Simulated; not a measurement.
# TmO4H4, PBE: a self-consistent calculation at fixed positions

Program: an electronic-structure code (development build), plane waves with its own PAW datasets. The system is an isolated atom, molecule or cluster in a periodic box.

## Input

Lengths are in Å, energies in eV and positions fractional. Keys for the starting density, mixing and convergence are left out.

```yaml
crystal:
  lattice:
    - [16.850673, 0.0, 0.0]
    - [0.0, 15.909714, 0.0]
    - [0.0, 0.0, 15.218213]
  atoms:
    - { symbol: Tm, position: [0.487782396, 0.534529582, 0.450939044] }
    - { symbol: O, position: [0.448503015, 0.400891299, 0.367844415] }
    - { symbol: H, position: [0.441672289, 0.351856397, 0.408615292] }
    - { symbol: O, position: [0.386388733, 0.648143603, 0.421059773] }
    - { symbol: H, position: [0.332208384, 0.63576944, 0.43765326] }
    - { symbol: O, position: [0.624191347, 0.584227269, 0.401627463] }
    - { symbol: H, position: [0.667791616, 0.544522096, 0.409601002] }
    - { symbol: O, position: [0.493689997, 0.508260387, 0.617029069] }
    - { symbol: H, position: [0.48092169, 0.449324951, 0.632155585] }
kpoints:
  mp_grid: { grid: [1, 1, 1], shift: [0.0, 0.0, 0.0] }
magnetization:
  spin_polarized: false
scf:
  occupations: { method: fermi_dirac, width: 0.0122 }
  lower_state_search: "off"
hamiltonian:
  pseudopotentials: { kind: paw }
  xc: pbe
basis:
  ecutwfc: 420
```

## Result

- Free energy: -15241.2413 eV per cell, -1693.4713 eV per atom (its zero depends on the PAW datasets)
- Energy extrapolated to zero smearing: -15241.2191 eV per cell
- Valence electrons: 51
- k-points at the start of the run: 1
- Spin: not polarised

Electrons near each atom are the smooth valence density's integral over a sphere (radii in Å: Tm 1.40, O 0.95, H 0.66). The spheres may overlap, only waves up to 11 Å⁻¹ are summed, and the values aren't ionic charges.

| Atom | Electrons |
|---|---|
| Tm 1 | 20.51 |
| O 2 | 5.62 |
| H 3 | 0.97 |
| O 4 | 5.66 |
| H 5 | 1.05 |
| O 6 | 5.65 |
| H 7 | 1.03 |
| O 8 | 5.63 |
| H 9 | 1.00 |

Long-wave Fourier components of the smooth valence density, as its integral over the cell times exp(-iG·r), in electrons:

| h k l | d, Å | Re | Im |
|---|---|---|---|
| 1 0 0 | 16.851 | -45.7 | -4.00 |
| 0 1 0 | 15.910 | -44.5 | 9.55 |
| 0 0 1 | 15.218 | -42.9 | -14.3 |
| 1 1 0 | 11.568 | 40.8 | -4.94 |
| 1 -1 0 | 11.568 | 40.1 | 9.28 |
| 1 0 1 | 11.294 | 37.4 | 15.1 |
| 1 0 -1 | 11.294 | 39.8 | -8.23 |
| 0 1 1 | 10.997 | 40.4 | 1.88 |
| 0 1 -1 | 10.997 | 34.7 | -20.3 |
| 1 1 1 | 9.210 | -36.4 | -3.43 |
| 1 1 -1 | 9.210 | -33.6 | 13.8 |
| 1 -1 1 | 9.210 | -31.5 | -18.6 |
| 1 -1 -1 | 9.210 | -35.6 | 0.64 |
| 2 0 0 | 8.425 | 33.1 | 8.00 |

This state isn't known to be the ground state.
